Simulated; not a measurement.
# GdCu2Si2, a composed functional: a self-consistent calculation at fixed positions

Program: an electronic-structure code (development build), plane waves with its own PAW datasets. The cell is a known structure type with other elements put in, at an estimated volume. It was generated, and needn't be a real material.

## Input

Lengths are in Å, energies in eV and positions fractional. Keys for the starting density, mixing and convergence are left out.

```yaml
crystal:
  lattice:
    - [2.077937, 3.599092, 0.0]
    - [-2.077937, 3.599092, 0.0]
    - [0.0, 0.0, 6.590539]
  atoms:
    - { symbol: Gd, position: [0.0, 0.0, 0.0] }
    - { symbol: Cu, position: [0.3333, 0.3334, 0.6432] }
    - { symbol: Cu, position: [0.6667, 0.6666, 0.3568] }
    - { symbol: Si, position: [0.3333, 0.3334, 0.2617] }
    - { symbol: Si, position: [0.6667, 0.6666, 0.7383] }
kpoints:
  mp_grid: { grid: [5, 5, 3], shift: [0.0, 0.0, 0.0] }
magnetization:
  spin_polarized: false
scf:
  occupations: { method: fermi_dirac }
  lower_state_search: "off"
hamiltonian:
  pseudopotentials: { kind: paw }
  xc: { exchange: rpbe, correlation: lda }
basis:
  ecutwfc: 420
```

## Result

- Free energy: -24041.9150 eV per cell, -4808.3830 eV per atom (its zero depends on the PAW datasets)
- Energy extrapolated to zero smearing: -24041.6686 eV per cell
- Valence electrons: 64
- k-points at the start of the run: 24
- Spin: not polarised

Electrons near each atom are the smooth valence density's integral over a sphere (radii in Å: Gd 1.40, Cu 1.40, Si 1.40). The spheres may overlap, only waves up to 11 Å⁻¹ are summed, and the values aren't ionic charges.

| Atom | Electrons |
|---|---|
| Gd 1 | 15.88 |
| Cu 2 | 18.58 |
| Cu 3 | 18.58 |
| Si 4 | 3.41 |
| Si 5 | 3.41 |

Long-wave Fourier components of the smooth valence density, as its integral over the cell times exp(-iG·r), in electrons:

| h k l | d, Å | Re | Im |
|---|---|---|---|
| 0 0 1 | 6.590 | -6.93 | 0.00 |
| 0 1 0 | 3.599 | -5.30 | 0.00 |
| 1 1 0 | 3.599 | -5.28 | 0.00 |
| 1 0 0 | 3.599 | -5.28 | 0.00 |
| 0 0 2 | 3.295 | 1.73 | 0.00 |
| 0 1 1 | 3.159 | 38.3 | 0.00 |
| 0 1 -1 | 3.159 | 2.25 | 0.00 |
| 1 1 1 | 3.159 | 2.23 | 0.00 |
| 1 1 -1 | 3.159 | 38.3 | 0.00 |
| 1 0 1 | 3.159 | 38.3 | 0.00 |
| 1 0 -1 | 3.159 | 2.23 | 0.00 |
| 0 1 2 | 2.430 | -9.80 | 0.00 |
| 0 1 -2 | 2.430 | 33.9 | 0.00 |
| 1 0 2 | 2.430 | -9.81 | 0.00 |

A later search on this cell and these settings reached a state 16 meV per atom lower, so the state above isn't the ground state.
